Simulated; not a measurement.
# Mn2Au, PBE0: a self-consistent calculation at fixed positions

Program: an electronic-structure code (development build), plane waves with its own PAW datasets. The cell matches entry 2310077 of the Crystallography Open Database, at 1.018 times its volume per atom.

## Input

Lengths are in Å, energies in eV and positions fractional. Keys for the starting density, mixing and convergence are left out.

```yaml
crystal:
  lattice:
    - [-1.67368096, 1.67368096, 4.29433945]
    - [1.67368096, -1.67368096, 4.29433945]
    - [1.67368096, 1.67368096, -4.29433945]
  atoms:
    - { symbol: Mn, position: [0.333, 0.333, 0.0], spin: 4.5 }
    - { symbol: Mn, position: [0.667, 0.667, 0.0], spin: 4.5 }
    - { symbol: Au, position: [0.0, 0.0, 0.0] }
kpoints:
  mp_grid: { grid: [4, 4, 5], shift: [0, 0, 0] }
magnetization:
  spin_polarized: true
scf:
  occupations: { method: fermi_dirac }
hamiltonian:
  pseudopotentials: { kind: paw }
  xc: pbe0
basis:
  ecutwfc: 420
```

## Result

The hybrid ran on the mesh above. Its free energy and density were then corrected to a 6×6×7 mesh, by adding the change that a PBE run showed between the two meshes.

- Free energy: -20947.0217 eV per cell, -6982.3406 eV per atom (its zero depends on the PAW datasets)
- Valence electrons: 49
- Spin: collinear
- Total spin moment of the cell: about 0.1 μB

Electrons near each atom are the smooth valence density's integral over a sphere (radii in Å: Mn 1.40, Au 1.40). The spheres may overlap, only waves up to 11 Å⁻¹ are summed, and the values aren't ionic charges. The spin moments are the program's own, from other spheres that don't overlap.

| Atom | Electrons | Spin moment, μB |
|---|---|---|
| Mn 1 | 14.15 | 4.33 |
| Mn 2 | 14.16 | -4.28 |
| Au 3 | 18.03 | 0.01 |

Long-wave Fourier components of the smooth valence density, as its integral over the cell times exp(-iG·r), in electrons:

| h k l | d, Å | Re | Im |
|---|---|---|---|
| 1 1 -1 | 4.294 | 2.51 | 0.00 |
| 0 1 0 | 3.119 | 1.62 | 0.00 |
| 0 1 -1 | 3.119 | 1.63 | 0.00 |
| 1 0 0 | 3.119 | 1.62 | 0.00 |
| 1 0 -1 | 3.119 | 1.63 | 0.00 |
| 0 0 1 | 2.367 | 26.4 | 0.00 |
| 1 -1 0 | 2.367 | 26.4 | 0.00 |
| 1 2 -2 | 2.176 | 24.2 | 0.00 |
| 1 2 -1 | 2.176 | 24.2 | 0.00 |
| 2 1 -2 | 2.176 | 24.2 | 0.00 |
| 2 1 -1 | 2.176 | 24.2 | 0.00 |
| 2 2 -2 | 2.147 | -0.08 | 0.00 |
| 0 2 -1 | 2.073 | -0.43 | 0.00 |
| 1 1 0 | 2.073 | -0.43 | -0.01 |

This state isn't known to be the ground state.
